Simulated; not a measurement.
# Be3Te6, PBE: a self-consistent calculation at fixed positions

Program: an electronic-structure code (development build), plane waves with its own PAW datasets. The cell is a known structure type with other elements put in, then strained and with its atoms displaced. It was generated, and needn't be a real material.

## Input

Lengths are in Å, energies in eV and positions fractional. Keys for the starting density, mixing and convergence are left out.

```yaml
crystal:
  lattice:
    - [3.370372, 5.684611, -0.012851]
    - [-3.267469, 5.6252, 0.025684]
    - [-0.042309, 0.008135, 7.498774]
  atoms:
    - { symbol: Be, position: [0.485919, 0.490467, 0.000417] }
    - { symbol: Be, position: [0.45644, 0.019336, 0.339524] }
    - { symbol: Be, position: [0.026663, 0.448236, 0.678611] }
    - { symbol: Te, position: [0.202108, 0.248556, 0.507347] }
    - { symbol: Te, position: [0.840983, 0.35705, 0.841585] }
    - { symbol: Te, position: [0.588542, 0.201189, 0.149611] }
    - { symbol: Te, position: [0.757263, 0.832429, 0.479329] }
    - { symbol: Te, position: [0.24101, 0.539742, 0.84057] }
    - { symbol: Te, position: [0.455999, 0.784789, 0.182308] }
kpoints:
  mp_grid: { grid: [3, 3, 3], shift: [0.0, 0.0, 0.0] }
magnetization:
  spin_polarized: false
scf:
  occupations: { method: fermi_dirac }
  lower_state_search: "off"
hamiltonian:
  pseudopotentials: { kind: paw }
  xc: pbe
basis:
  ecutwfc: 420
```

## Result

- Free energy: -42147.3683 eV per cell, -4683.0409 eV per atom (its zero depends on the PAW datasets)
- Energy extrapolated to zero smearing: -42147.2678 eV per cell
- Valence electrons: 102
- k-points at the start of the run: 14
- Spin: not polarised

Electrons near each atom are the smooth valence density's integral over a sphere (radii in Å: Be 1.31, Te 1.40). The spheres may overlap, only waves up to 11 Å⁻¹ are summed, and the values aren't ionic charges.

| Atom | Electrons |
|---|---|
| Be 1 | 3.34 |
| Be 2 | 3.58 |
| Be 3 | 3.66 |
| Te 4 | 14.53 |
| Te 5 | 14.26 |
| Te 6 | 14.29 |
| Te 7 | 14.17 |
| Te 8 | 14.38 |
| Te 9 | 14.31 |

Long-wave Fourier components of the smooth valence density, as its integral over the cell times exp(-iG·r), in electrons:

| h k l | d, Å | Re | Im |
|---|---|---|---|
| 0 0 1 | 7.498 | 1.44 | -1.63 |
| 1 0 0 | 5.769 | -13.1 | 1.18 |
| 0 1 0 | 5.679 | -9.00 | -9.39 |
| 1 1 0 | 5.654 | -14.6 | 2.89 |
| 1 0 -1 | 4.592 | -18.3 | -26.5 |
| 1 0 1 | 4.553 | -6.50 | 28.9 |
| 0 1 1 | 4.551 | -5.63 | -28.5 |
| 1 1 1 | 4.520 | 29.0 | 2.71 |
| 1 1 -1 | 4.509 | 30.7 | -3.23 |
| 0 1 -1 | 4.503 | -23.9 | 21.0 |
| 0 0 2 | 3.749 | 1.82 | 3.30 |
| 1 -1 0 | 3.318 | -7.52 | 18.7 |
| 2 1 0 | 3.303 | -3.12 | -1.16 |
| 1 2 0 | 3.252 | -6.67 | -1.68 |

This state isn't known to be the ground state.
